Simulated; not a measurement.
# V10Ge6, r2SCAN: a self-consistent calculation at fixed positions

Program: an electronic-structure code (development build), plane waves with its own PAW datasets. The cell is strained, with displaced atoms. It was generated, and needn't be a real material.

## Input

Lengths are in Å, energies in eV and positions fractional. Keys for the starting density, mixing and convergence are left out.

```yaml
crystal:
  lattice:
    - [7.386829, 0.009931, -0.00655]
    - [-3.684814, 6.413315, -0.007957]
    - [-0.004467, -0.008845, 5.058583]
  atoms:
    - { symbol: V, position: [0.335801, 0.659283, 0.004044] }
    - { symbol: V, position: [0.674983, 0.347602, 0.501584] }
    - { symbol: V, position: [0.66345, 0.324746, 0.022715] }
    - { symbol: V, position: [0.330889, 0.676859, 0.50584] }
    - { symbol: Ge, position: [0.611957, 0.002819, 0.25054] }
    - { symbol: Ge, position: [0.603316, 0.605826, 0.728423] }
    - { symbol: Ge, position: [0.009245, 0.615969, 0.244562] }
    - { symbol: Ge, position: [0.383084, 0.988327, 0.759873] }
    - { symbol: Ge, position: [0.387143, 0.392733, 0.26223] }
    - { symbol: Ge, position: [0.996216, 0.386121, 0.733077] }
    - { symbol: V, position: [0.257453, 0.012955, 0.237521] }
    - { symbol: V, position: [0.266802, 0.260902, 0.750107] }
    - { symbol: V, position: [0.998293, 0.242894, 0.227255] }
    - { symbol: V, position: [0.74913, 0.997064, 0.738436] }
    - { symbol: V, position: [0.751465, 0.746142, 0.269688] }
    - { symbol: V, position: [0.00059, 0.752649, 0.747885] }
kpoints:
  mp_grid: { grid: [3, 3, 4], shift: [0.5, 0.5, 0.0] }
magnetization:
  spin_polarized: false
scf:
  occupations: { method: cold, width: 0.0159 }
  lower_state_search: "off"
hamiltonian:
  pseudopotentials: { kind: paw }
  xc: r2scan
basis:
  ecutwfc: 500
```

## Result

- Free energy: -54992.4153 eV per cell, -3437.0260 eV per atom (its zero depends on the PAW datasets)
- Energy extrapolated to zero smearing: -54992.4154 eV per cell
- Valence electrons: 214
- k-points at the start of the run: 19
- Spin: not polarised

Electrons near each atom are the smooth valence density's integral over a sphere (radii in Å: V 1.40, Ge 1.40). The spheres may overlap, only waves up to 11 Å⁻¹ are summed, and the values aren't ionic charges.

| Atom | Electrons |
|---|---|
| V 1 | 12.45 |
| V 2 | 12.46 |
| V 3 | 12.40 |
| V 4 | 12.52 |
| Ge 5 | 13.39 |
| Ge 6 | 13.44 |
| Ge 7 | 13.38 |
| Ge 8 | 13.40 |
| Ge 9 | 13.44 |
| Ge 10 | 13.35 |
| V 11 | 12.09 |
| V 12 | 12.13 |
| V 13 | 12.04 |
| V 14 | 12.06 |
| V 15 | 12.08 |
| V 16 | 12.05 |

Long-wave Fourier components of the smooth valence density, as its integral over the cell times exp(-iG·r), in electrons:

| h k l | d, Å | Re | Im |
|---|---|---|---|
| 0 1 0 | 6.418 | -14.2 | 0.38 |
| 1 0 0 | 6.410 | -14.9 | -0.99 |
| 1 -1 0 | 6.395 | -13.2 | 0.11 |
| 0 0 1 | 5.059 | -2.70 | -1.29 |
| 0 1 -1 | 3.980 | 5.94 | -3.15 |
| 1 0 -1 | 3.977 | -0.21 | -3.77 |
| 1 -1 1 | 3.968 | -3.88 | 0.00 |
| 1 -1 -1 | 3.967 | -1.67 | -0.48 |
| 0 1 1 | 3.966 | 1.22 | -3.62 |
| 1 0 1 | 3.965 | 2.13 | -4.06 |
| 1 1 0 | 3.707 | -7.84 | 0.65 |
| 1 -2 0 | 3.698 | -11.3 | 1.60 |
| 2 -1 0 | 3.693 | -11.5 | -0.27 |
| 0 2 0 | 3.209 | -7.41 | 0.68 |

This state isn't known to be the ground state.
